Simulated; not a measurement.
# NiCl2, a composed functional: a self-consistent calculation at fixed positions

Program: an electronic-structure code (development build), plane waves with its own PAW datasets. The cell is a known structure type with other elements put in, at an estimated volume. It was generated, and needn't be a real material.

## Input

Lengths are in Å, energies in eV and positions fractional. Keys for the starting density, mixing and convergence are left out.

```yaml
crystal:
  lattice:
    - [0.0, 3.26085006, 0.0]
    - [3.41146451, -1.63042453, 0.0]
    - [0.18199317, 1.63042453, -5.70696629]
  atoms:
    - { symbol: Ni, position: [0.0, 0.0, 0.0], spin: 2.0 }
    - { symbol: Cl, position: [0.5048, 0.7802, 0.7706] }
    - { symbol: Cl, position: [0.4952, 0.2198, 0.2294] }
kpoints:
  mp_grid: { grid: [6, 5, 3], shift: [0, 0, 0] }
magnetization:
  spin_polarized: true
scf:
  occupations: { method: fermi_dirac }
hamiltonian:
  pseudopotentials: { kind: paw }
  xc:
    exchange: hjs_pbesol
    correlation: pbesol
    exx: { coeff: 0.191, omega: 0.182 }
basis:
  ecutwfc: 420
```

## Result

- Free energy: -7944.6770 eV per cell, -2648.2257 eV per atom (its zero depends on the PAW datasets)
- Energy extrapolated to zero smearing: -7944.6770 eV per cell
- Valence electrons: 32
- k-points at the start of the run: 46
- Spin: collinear
- Total spin moment of the cell: about 2.0 μB

Electrons near each atom are the smooth valence density's integral over a sphere (radii in Å: Ni 1.38, Cl 1.28). The spheres may overlap, only waves up to 11 Å⁻¹ are summed, and the values aren't ionic charges. The spin moments are the program's own, from other spheres that don't overlap.

| Atom | Electrons | Spin moment, μB |
|---|---|---|
| Ni 1 | 17.55 | 1.60 |
| Cl 2 | 6.30 | 0.14 |
| Cl 3 | 6.30 | 0.14 |

Long-wave Fourier components of the smooth valence density, as the integral over the cell of the density times exp(-iG·r), in electrons:

| h k l | d, Å | Re | Im |
|---|---|---|---|
| 0 0 1 | 5.707 | 17.8 | 0.00 |
| 0 1 0 | 3.410 | 15.8 | 0.00 |
| 0 1 1 | 2.969 | 6.85 | 0.00 |
| 0 1 -1 | 2.887 | 19.8 | 0.00 |
| 1 0 1 | 2.858 | 12.0 | 0.00 |
| 1 -1 0 | 2.858 | 12.0 | 0.00 |
| 0 0 2 | 2.853 | 6.93 | 0.00 |
| 1 0 0 | 2.839 | 6.62 | 0.00 |
| 1 -1 1 | 2.839 | 6.62 | 0.00 |
| 1 0 2 | 2.343 | 15.9 | 0.00 |
| 1 -1 -1 | 2.343 | 15.9 | 0.00 |
| 1 0 -1 | 2.312 | 11.2 | 0.00 |
| 1 -1 2 | 2.312 | 11.2 | 0.00 |
| 0 1 2 | 2.224 | 9.47 | 0.00 |

This state isn't known to be the ground state.
